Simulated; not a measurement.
# H4Se4La4, r2SCAN: a self-consistent calculation at fixed positions

Program: an electronic-structure code (development build), plane waves with its own PAW datasets. The cell is a known structure type with other elements put in, at an estimated volume. It was generated, and needn't be a real material.

## Input

Lengths are in Å, energies in eV and positions fractional. Keys for the starting density, mixing and convergence are left out.

```yaml
crystal:
  lattice:
    - [7.230319, 0.0, 0.0]
    - [0.0, 4.63025, 0.0]
    - [0.0, 0.0, 9.210869]
  atoms:
    - { symbol: H, position: [0.0, 0.98587, 0.43394] }
    - { symbol: H, position: [0.0, 0.01413, 0.93394] }
    - { symbol: H, position: [0.5, 0.12447, 0.99964] }
    - { symbol: H, position: [0.5, 0.87553, 0.49964] }
    - { symbol: Se, position: [0.5, 0.46666, 0.99982] }
    - { symbol: Se, position: [0.5, 0.53334, 0.49982] }
    - { symbol: Se, position: [0.0, 0.99758, 0.26209] }
    - { symbol: Se, position: [0.0, 0.00242, 0.76209] }
    - { symbol: La, position: [0.25018, 0.5005, 0.74856] }
    - { symbol: La, position: [0.74982, 0.4995, 0.24856] }
    - { symbol: La, position: [0.74982, 0.5005, 0.74856] }
    - { symbol: La, position: [0.25018, 0.4995, 0.24856] }
kpoints:
  mp_grid: { grid: [3, 4, 2], shift: [0.5, 0.5, 0.5] }
magnetization:
  spin_polarized: false
scf:
  occupations: { method: fermi_dirac }
  lower_state_search: "off"
hamiltonian:
  pseudopotentials: { kind: paw }
  xc: r2scan
basis:
  ecutwfc: 500
```

## Result

- Free energy: -47039.9697 eV per cell, -3919.9975 eV per atom (its zero depends on the PAW datasets)
- Energy extrapolated to zero smearing: -47039.8125 eV per cell
- Valence electrons: 112
- k-points at the start of the run: 4
- Spin: not polarised

Electrons near each atom are the smooth valence density's integral over a sphere (radii in Å: H 0.66, Se 1.40, La 1.40). The spheres may overlap, only waves up to 11 Å⁻¹ are summed, and the values aren't ionic charges.

| Atom | Electrons |
|---|---|
| H 1 | 0.62 |
| H 2 | 0.62 |
| H 3 | 0.62 |
| H 4 | 0.62 |
| Se 5 | 15.31 |
| Se 6 | 15.31 |
| Se 7 | 15.31 |
| Se 8 | 15.31 |
| La 9 | 8.25 |
| La 10 | 8.25 |
| La 11 | 8.25 |
| La 12 | 8.25 |

Long-wave Fourier components of the smooth valence density, as its integral over the cell times exp(-iG·r), in electrons:

| h k l | d, Å | Re | Im |
|---|---|---|---|
| 1 0 0 | 7.230 | -0.04 | 0.00 |
| 0 1 0 | 4.630 | -24.0 | 0.00 |
| 0 0 2 | 4.605 | -24.1 | 4.71 |
| 0 1 1 | 4.137 | 0.38 | -6.56 |
| 0 1 -1 | 4.137 | -0.38 | -6.56 |
| 1 1 0 | 3.899 | 50.2 | 0.00 |
| 1 -1 0 | 3.899 | 50.2 | 0.00 |
| 1 0 2 | 3.884 | -50.3 | 4.75 |
| 1 0 -2 | 3.884 | -50.3 | -4.75 |
| 2 0 0 | 3.615 | 31.1 | 0.00 |
| 1 1 1 | 3.591 | 0.41 | 5.82 |
| 1 1 -1 | 3.591 | -0.41 | 5.82 |
| 1 -1 1 | 3.591 | -0.41 | -5.82 |
| 1 -1 -1 | 3.591 | 0.41 | -5.82 |

This state isn't known to be the ground state.
